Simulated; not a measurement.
# Zn2CeAg2, r2SCAN: a self-consistent calculation at fixed positions

Program: an electronic-structure code (development build), plane waves with its own PAW datasets. The cell is a known structure type with other elements put in, at an estimated volume. It was generated, and needn't be a real material.

## Input

Lengths are in Å, energies in eV and positions fractional. Keys for the starting density, mixing and convergence are left out.

```yaml
crystal:
  lattice:
    - [0.0, 4.265687, 0.0]
    - [4.265687, 0.0, 0.0]
    - [2.132843, 2.132843, -5.343408]
  atoms:
    - { symbol: Zn, position: [0.378, 0.378, 0.244] }
    - { symbol: Zn, position: [0.622, 0.622, 0.756] }
    - { symbol: Ce, position: [0.0, 0.0, 0.0] }
    - { symbol: Ag, position: [0.75, 0.25, 0.5] }
    - { symbol: Ag, position: [0.25, 0.75, 0.5] }
kpoints:
  mp_grid: { grid: [5, 5, 4], shift: [0.0, 0.0, 0.0] }
magnetization:
  spin_polarized: false
scf:
  occupations: { method: fermi_dirac }
  lower_state_search: "off"
hamiltonian:
  pseudopotentials: { kind: paw }
  xc: r2scan
basis:
  ecutwfc: 500
```

## Result

- Free energy: -28449.6209 eV per cell, -5689.9242 eV per atom (its zero depends on the PAW datasets)
- Energy extrapolated to zero smearing: -28449.4749 eV per cell
- Valence electrons: 74
- k-points at the start of the run: 33
- Spin: not polarised

Electrons near each atom are the smooth valence density's integral over a sphere (radii in Å: Zn 1.40, Ce 1.40, Ag 1.40). The spheres may overlap, only waves up to 11 Å⁻¹ are summed, and the values aren't ionic charges.

| Atom | Electrons |
|---|---|
| Zn 1 | 11.52 |
| Zn 2 | 11.52 |
| Ce 3 | 9.17 |
| Ag 4 | 18.29 |
| Ag 5 | 18.29 |

Long-wave Fourier components of the smooth valence density, as its integral over the cell times exp(-iG·r), in electrons:

| h k l | d, Å | Re | Im |
|---|---|---|---|
| 0 0 1 | 5.343 | -23.7 | 0.00 |
| 0 1 0 | 3.962 | -7.32 | 0.00 |
| 1 0 0 | 3.962 | -7.32 | 0.00 |
| 0 1 1 | 3.962 | -7.32 | 0.00 |
| 1 0 1 | 3.962 | -7.32 | 0.00 |
| 1 -1 0 | 3.016 | -3.95 | 0.00 |
| 1 1 1 | 3.016 | -3.95 | 0.00 |
| 0 1 -1 | 2.734 | 14.4 | 0.00 |
| 1 0 -1 | 2.734 | 14.4 | 0.00 |
| 0 1 2 | 2.734 | 14.4 | 0.00 |
| 1 0 2 | 2.734 | 14.4 | 0.00 |
| 0 0 2 | 2.672 | 10.8 | 0.00 |
| 1 1 0 | 2.627 | 26.7 | 0.00 |
| 1 -1 1 | 2.627 | 26.7 | 0.00 |

This state isn't known to be the ground state.
